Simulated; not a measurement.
# CeCl2, r2SCAN: a self-consistent calculation at fixed positions

Program: an electronic-structure code (development build), plane waves with its own PAW datasets. The cell is a known structure type with other elements put in, then strained and with its atoms displaced. It was generated, and needn't be a real material.

## Input

Lengths are in Å, energies in eV and positions fractional. Keys for the starting density, mixing and convergence are left out.

```yaml
crystal:
  lattice:
    - [0.045653, -2.03247, 3.226461]
    - [1.035634, -1.656977, -3.18851]
    - [5.467197, 1.666363, 3.25698]
  atoms:
    - { symbol: Ce, position: [0.041605, 0.995579, 0.990415] }
    - { symbol: Cl, position: [0.773231, 0.239869, 0.735044] }
    - { symbol: Cl, position: [0.22863, 0.762572, 0.233412] }
kpoints:
  mp_grid: { grid: [6, 6, 3], shift: [0.0, 0.0, 0.5] }
magnetization:
  spin_polarized: false
scf:
  occupations: { method: fermi_dirac }
  lower_state_search: standard
hamiltonian:
  pseudopotentials: { kind: paw }
  xc: r2scan
basis:
  ecutwfc: 500
```

## Result

- Free energy: -8762.4976 eV per cell, -2920.8325 eV per atom (its zero depends on the PAW datasets)
- Energy extrapolated to zero smearing: -8762.4109 eV per cell
- Valence electrons: 26
- k-points at the start of the run: 56
- Spin: not polarised

Electrons near each atom are the smooth valence density's integral over a sphere (radii in Å: Ce 1.40, Cl 1.28). The spheres may overlap, only waves up to 11 Å⁻¹ are summed, and the values aren't ionic charges.

| Atom | Electrons |
|---|---|
| Ce 1 | 9.56 |
| Cl 2 | 6.35 |
| Cl 3 | 6.41 |

Long-wave Fourier components of the smooth valence density, as its integral over the cell times exp(-iG·r), in electrons:

| h k l | d, Å | Re | Im |
|---|---|---|---|
| 0 0 1 | 6.168 | 9.29 | 0.57 |
| 1 0 0 | 3.289 | 6.20 | -1.37 |
| 0 1 0 | 3.214 | 5.63 | 0.13 |
| 1 -1 1 | 3.211 | 3.28 | -1.34 |
| 1 0 1 | 3.141 | -2.51 | -1.69 |
| 0 1 -1 | 3.109 | -2.45 | 0.62 |
| 0 0 2 | 3.084 | -2.28 | -0.87 |
| 1 -1 0 | 3.047 | -2.51 | -1.39 |
| 1 0 -1 | 2.711 | 9.60 | -1.83 |
| 1 -1 2 | 2.684 | 9.28 | 0.53 |
| 0 1 1 | 2.648 | 9.36 | 0.84 |
| 0 1 -2 | 2.479 | 2.64 | -0.19 |
| 1 0 2 | 2.478 | 2.27 | -0.60 |
| 1 -1 -1 | 2.419 | 3.70 | -1.12 |

This state isn't known to be the ground state.
